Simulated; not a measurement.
# Li2Mn4O8, PBE +U: a self-consistent calculation at fixed positions

Program: an electronic-structure code (development build), plane waves with its own PAW datasets. The cell is a known structure type with other elements put in, at an estimated volume. It was generated, and needn't be a real material.

## Input

Lengths are in Å, energies in eV and positions fractional. Keys for the starting density, mixing and convergence are left out.

```yaml
crystal:
  lattice:
    - [0.0, 4.13532512, 4.13532512]
    - [4.13532512, 0.0, 4.13532512]
    - [4.13532512, 4.13532512, 0.0]
  atoms:
    - { symbol: Li, position: [0.125, 0.125, 0.125] }
    - { symbol: Li, position: [0.875, 0.875, 0.875] }
    - { symbol: Mn, position: [0.5, 0.5, 0.5] }
    - { symbol: Mn, position: [0.0, 0.5, 0.5] }
    - { symbol: Mn, position: [0.5, 0.5, 0.0] }
    - { symbol: Mn, position: [0.5, 0.0, 0.5] }
    - { symbol: O, position: [0.26122, 0.26122, 0.26122] }
    - { symbol: O, position: [0.28366, 0.73878, 0.73878] }
    - { symbol: O, position: [0.26122, 0.26122, 0.71634] }
    - { symbol: O, position: [0.73878, 0.28366, 0.73878] }
    - { symbol: O, position: [0.71634, 0.26122, 0.26122] }
    - { symbol: O, position: [0.73878, 0.73878, 0.73878] }
    - { symbol: O, position: [0.26122, 0.71634, 0.26122] }
    - { symbol: O, position: [0.73878, 0.73878, 0.28366] }
kpoints:
  mp_grid: { grid: [4, 4, 4], shift: [0.0, 0.0, 0.0] }
magnetization:
  spin_polarized: true
scf:
  occupations: { method: gaussian, width: 0.2861 }
hamiltonian:
  pseudopotentials: { kind: paw }
  xc: pbe
  hubbard: { projectors: atomic, sites: [{ species: Mn, l: d, u_eff: 4.98 }] }
basis:
  ecutwfc: 420
```

## Result

- Free energy: -20537.6673 eV per cell, -1466.9762 eV per atom (its zero depends on the PAW datasets)
- Energy extrapolated to zero smearing: -20537.5301 eV per cell
- Valence electrons: 114
- k-points at the start of the run: 8
- Spin: collinear
- Total spin moment of the cell: about 14.0 μB

Electrons near each atom are the smooth valence density's integral over a sphere (radii in Å: Li 1.40, Mn 1.40, O 0.95). The spheres may overlap, only waves up to 11 Å⁻¹ are summed, and the values aren't ionic charges. The spin moments are the program's own, from other spheres that don't overlap.

| Atom | Electrons | Spin moment, μB |
|---|---|---|
| Li 1 | 3.63 | 0.00 |
| Li 2 | 3.63 | 0.00 |
| Mn 3 | 15.20 | 3.32 |
| Mn 4 | 15.20 | 3.32 |
| Mn 5 | 15.20 | 3.32 |
| Mn 6 | 15.20 | 3.32 |
| O 7 | 5.70 | -0.16 |
| O 8 | 5.70 | -0.16 |
| O 9 | 5.70 | -0.16 |
| O 10 | 5.70 | -0.16 |
| O 11 | 5.70 | -0.16 |
| O 12 | 5.70 | -0.16 |
| O 13 | 5.70 | -0.16 |
| O 14 | 5.70 | -0.16 |

Long-wave Fourier components of the smooth valence density, as its integral over the cell times exp(-iG·r), in electrons:

| h k l | d, Å | Re | Im |
|---|---|---|---|
| 0 0 1 | 4.775 | -26.2 | 0.00 |
| 0 1 0 | 4.775 | -26.2 | 0.00 |
| 1 0 0 | 4.775 | -26.2 | 0.00 |
| 1 1 1 | 4.775 | 26.2 | 0.00 |
| 0 1 -1 | 2.924 | 4.49 | 0.00 |
| 1 0 -1 | 2.924 | 4.49 | 0.00 |
| 1 1 2 | 2.924 | -4.49 | 0.00 |
| 1 2 1 | 2.924 | -4.49 | 0.00 |
| 1 -1 0 | 2.924 | 4.49 | 0.00 |
| 2 1 1 | 2.924 | -4.49 | 0.00 |
| 0 1 2 | 2.494 | -19.4 | 0.00 |
| 0 2 1 | 2.494 | -19.4 | 0.00 |
| 1 0 2 | 2.494 | -19.4 | 0.00 |
| 1 1 -1 | 2.494 | 19.4 | 0.00 |

This state isn't known to be the ground state.
